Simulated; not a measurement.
# Mg3Ta3Ga3, PBE: a self-consistent calculation at fixed positions

Program: an electronic-structure code (development build), plane waves with its own PAW datasets. The cell is a known structure type with other elements put in, then strained and with its atoms displaced. It was generated, and needn't be a real material.

## Input

Lengths are in Å, energies in eV and positions fractional. Keys for the starting density, mixing and convergence are left out.

```yaml
crystal:
  lattice:
    - [3.437194, 5.861574, -0.021805]
    - [-3.399554, 5.839842, -0.03184]
    - [0.006116, -0.018876, 4.169406]
  atoms:
    - { symbol: Mg, position: [0.223113, 0.760916, 0.503839] }
    - { symbol: Mg, position: [0.733644, 0.030441, 0.539657] }
    - { symbol: Mg, position: [0.047355, 0.267652, 0.555914] }
    - { symbol: Ta, position: [0.549529, 0.424077, 0.966263] }
    - { symbol: Ta, position: [0.473202, 0.932022, 0.931578] }
    - { symbol: Ta, position: [0.923364, 0.657592, 0.039306] }
    - { symbol: Ga, position: [0.723778, 0.59865, 0.520208] }
    - { symbol: Ga, position: [0.344937, 0.33759, 0.48968] }
    - { symbol: Ga, position: [0.019097, 0.011701, 0.929605] }
kpoints:
  mp_grid: { grid: [3, 3, 4], shift: [0.5, 0.0, 0.5] }
magnetization:
  spin_polarized: false
scf:
  occupations: { method: fermi_dirac }
  lower_state_search: "off"
hamiltonian:
  pseudopotentials: { kind: paw }
  xc: pbe
basis:
  ecutwfc: 420
```

## Result

- Free energy: -46912.7454 eV per cell, -5212.5273 eV per atom (its zero depends on the PAW datasets)
- Energy extrapolated to zero smearing: -46912.6385 eV per cell
- Valence electrons: 108
- k-points at the start of the run: 18
- Spin: not polarised

Electrons near each atom are the smooth valence density's integral over a sphere (radii in Å: Mg 1.40, Ta 1.40, Ga 1.40). The spheres may overlap, only waves up to 11 Å⁻¹ are summed, and the values aren't ionic charges.

| Atom | Electrons |
|---|---|
| Mg 1 | 9.24 |
| Mg 2 | 9.33 |
| Mg 3 | 9.41 |
| Ta 4 | 10.95 |
| Ta 5 | 11.04 |
| Ta 6 | 11.13 |
| Ga 7 | 12.46 |
| Ga 8 | 12.33 |
| Ga 9 | 12.27 |

Long-wave Fourier components of the smooth valence density, as its integral over the cell times exp(-iG·r), in electrons:

| h k l | d, Å | Re | Im |
|---|---|---|---|
| 1 0 0 | 5.920 | 0.95 | 4.41 |
| 0 1 0 | 5.886 | -1.19 | 2.83 |
| 1 1 0 | 5.850 | -0.01 | 0.50 |
| 0 0 1 | 4.169 | -9.71 | 13.7 |
| 1 -1 0 | 3.418 | 15.7 | -5.78 |
| 0 1 -1 | 3.414 | 7.83 | 1.06 |
| 1 0 -1 | 3.412 | 2.50 | 3.88 |
| 1 1 -1 | 3.410 | 1.36 | -6.28 |
| 1 0 1 | 3.405 | 0.01 | 4.59 |
| 2 1 0 | 3.397 | 8.30 | -14.3 |
| 0 1 1 | 3.391 | 13.3 | 16.1 |
| 1 1 1 | 3.381 | 12.1 | 1.26 |
| 1 2 0 | 3.378 | 13.6 | 1.10 |
| 2 0 0 | 2.960 | 3.84 | -0.75 |

This state isn't known to be the ground state.
